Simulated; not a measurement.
# CuCoSb2O7, r2SCAN: a self-consistent calculation at fixed positions

Program: an electronic-structure code (development build), plane waves with its own PAW datasets. The cell is a known structure type with other elements put in, at an estimated volume, with no exact symmetry. It was generated, and needn't be a real material.

## Input

Lengths are in Å, energies in eV and positions fractional. Keys for the starting density, mixing and convergence are left out.

```yaml
crystal:
  lattice:
    - [1.834516, -4.457972, 0.0]
    - [2.802521, 2.229292, 4.432794]
    - [-2.777879, -2.22868, 4.432794]
  atoms:
    - { symbol: Cu, position: [0.7229, 0.9193, 0.5309] }
    - { symbol: Co, position: [0.7262, 0.2909, 0.905] }
    - { symbol: Sb, position: [0.312, 0.403, 0.425] }
    - { symbol: Sb, position: [0.134, 0.809, 0.019] }
    - { symbol: O, position: [0.005, 0.249, 0.598] }
    - { symbol: O, position: [0.481, 0.265, 0.261] }
    - { symbol: O, position: [0.507, 0.54, 0.583] }
    - { symbol: O, position: [0.222, 0.533, 0.15] }
    - { symbol: O, position: [0.447, 0.995, 0.846] }
    - { symbol: O, position: [0.963, 0.659, 0.87] }
    - { symbol: O, position: [0.94, 0.973, 0.145] }
kpoints:
  mp_grid: { grid: [4, 4, 4], shift: [0.0, 0.5, 0.5] }
magnetization:
  spin_polarized: false
scf:
  occupations: { method: gaussian, width: 0.0194 }
  lower_state_search: "off"
hamiltonian:
  pseudopotentials: { kind: paw }
  xc: r2scan
basis:
  ecutwfc: 500
```

## Result

- Free energy: -28718.2095 eV per cell, -2610.7463 eV per atom (its zero depends on the PAW datasets)
- Energy extrapolated to zero smearing: -28718.2089 eV per cell
- Valence electrons: 108
- k-points at the start of the run: 32
- Spin: not polarised

Electrons near each atom are the smooth valence density's integral over a sphere (radii in Å: Cu 1.40, Co 1.39, Sb 1.40, O 0.95). The spheres may overlap, only waves up to 11 Å⁻¹ are summed, and the values aren't ionic charges.

| Atom | Electrons |
|---|---|
| Cu 1 | 18.02 |
| Co 2 | 15.98 |
| Sb 3 | 17.19 |
| Sb 4 | 16.87 |
| O 5 | 6.02 |
| O 6 | 6.12 |
| O 7 | 5.97 |
| O 8 | 6.12 |
| O 9 | 5.92 |
| O 10 | 6.10 |
| O 11 | 5.97 |

Long-wave Fourier components of the smooth valence density, as its integral over the cell times exp(-iG·r), in electrons:

| h k l | d, Å | Re | Im |
|---|---|---|---|
| 0 1 0 | 5.431 | 2.32 | -4.75 |
| 0 0 1 | 5.417 | 0.81 | 5.08 |
| 1 0 0 | 4.628 | -1.00 | 7.50 |
| 0 1 1 | 4.433 | 0.36 | 9.21 |
| 1 -1 0 | 3.983 | -0.47 | 6.57 |
| 1 0 1 | 3.983 | -2.52 | -5.31 |
| 0 1 -1 | 3.429 | 0.02 | -0.72 |
| 1 -1 1 | 3.219 | -29.4 | -50.0 |
| 1 1 1 | 3.204 | 39.7 | -8.88 |
| 1 -1 -1 | 3.199 | -33.8 | -21.2 |
| 1 1 0 | 3.192 | 10.4 | 29.8 |
| 1 0 -1 | 3.187 | 31.4 | -5.06 |
| 0 2 1 | 2.716 | -14.9 | -14.6 |
| 0 2 0 | 2.715 | -0.43 | 25.4 |

This state isn't known to be the ground state.
